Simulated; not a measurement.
# Cd6Lu2, a composed functional: a self-consistent calculation at fixed positions

Program: an electronic-structure code (development build), plane waves with its own PAW datasets. The cell matches entry 1524111 of the Crystallography Open Database, at 1.032 times its volume per atom.

## Input

Lengths are in Å, energies in eV and positions fractional. Keys for the starting density, mixing and convergence are left out.

```yaml
crystal:
  lattice:
    - [3.607408, 5.313601, 0.0]
    - [3.607408, -5.313601, 0.0]
    - [0.0, 0.0, -4.820993]
  atoms:
    - { symbol: Cd, position: [0.3079, 0.1179, 0.75] }
    - { symbol: Cd, position: [0.6921, 0.8821, 0.25] }
    - { symbol: Cd, position: [0.1179, 0.3079, 0.25] }
    - { symbol: Cd, position: [0.8821, 0.6921, 0.75] }
    - { symbol: Lu, position: [0.3679, 0.6321, 0.75] }
    - { symbol: Lu, position: [0.6321, 0.3679, 0.25] }
    - { symbol: Cd, position: [0.8249, 0.1751, 0.75] }
    - { symbol: Cd, position: [0.1751, 0.8249, 0.25] }
kpoints:
  mp_grid: { grid: [2, 2, 3], shift: [0, 0, 0] }
magnetization:
  spin_polarized: false
scf:
  occupations: { method: gaussian, width: 0.14 }
hamiltonian:
  pseudopotentials: { kind: paw }
  xc:
    exchange: pbe
    correlation: pbe
    exx: { coeff: 0.163, omega: 0.193 }
basis:
  ecutwfc: 420
```

## Result

The hybrid ran on the mesh above. Its free energy and density were then corrected to a 3×3×4 mesh, by adding the change that a PBE run showed between the two meshes.

- Free energy: -79007.4378 eV per cell, -9875.9297 eV per atom (its zero depends on the PAW datasets)
- Valence electrons: 170
- k-points at the start of the run: 6
- Spin: not polarised

Electrons near each atom are the smooth valence density's integral over a sphere (radii in Å: Cd 1.40, Lu 1.40). The spheres may overlap, only waves up to 11 Å⁻¹ are summed, and the values aren't ionic charges.

| Atom | Electrons |
|---|---|
| Cd 1 | 18.81 |
| Cd 2 | 18.81 |
| Cd 3 | 18.81 |
| Cd 4 | 18.81 |
| Lu 5 | 22.74 |
| Lu 6 | 22.74 |
| Cd 7 | 18.79 |
| Cd 8 | 18.79 |

Long-wave Fourier components of the smooth valence density, as its integral over the cell times exp(-iG·r), in electrons:

| h k l | d, Å | Re | Im |
|---|---|---|---|
| 0 1 0 | 5.969 | -0.19 | 0.00 |
| 1 0 0 | 5.969 | -0.19 | 0.00 |
| 1 -1 0 | 5.314 | 1.29 | 0.00 |
| 0 1 1 | 3.751 | -8.89 | 0.00 |
| 0 1 -1 | 3.751 | 8.89 | 0.00 |
| 1 0 1 | 3.751 | 8.89 | 0.00 |
| 1 0 -1 | 3.751 | -8.89 | 0.00 |
| 1 1 0 | 3.607 | 14.0 | 0.00 |
| 1 -1 1 | 3.570 | -5.78 | 0.00 |
| 1 -1 -1 | 3.570 | 5.78 | 0.00 |
| 1 -2 0 | 3.180 | -2.46 | 0.00 |
| 2 -1 0 | 3.180 | -2.46 | 0.00 |
| 0 2 0 | 2.985 | -36.6 | 0.00 |
| 2 0 0 | 2.985 | -36.6 | 0.00 |

This state isn't known to be the ground state.
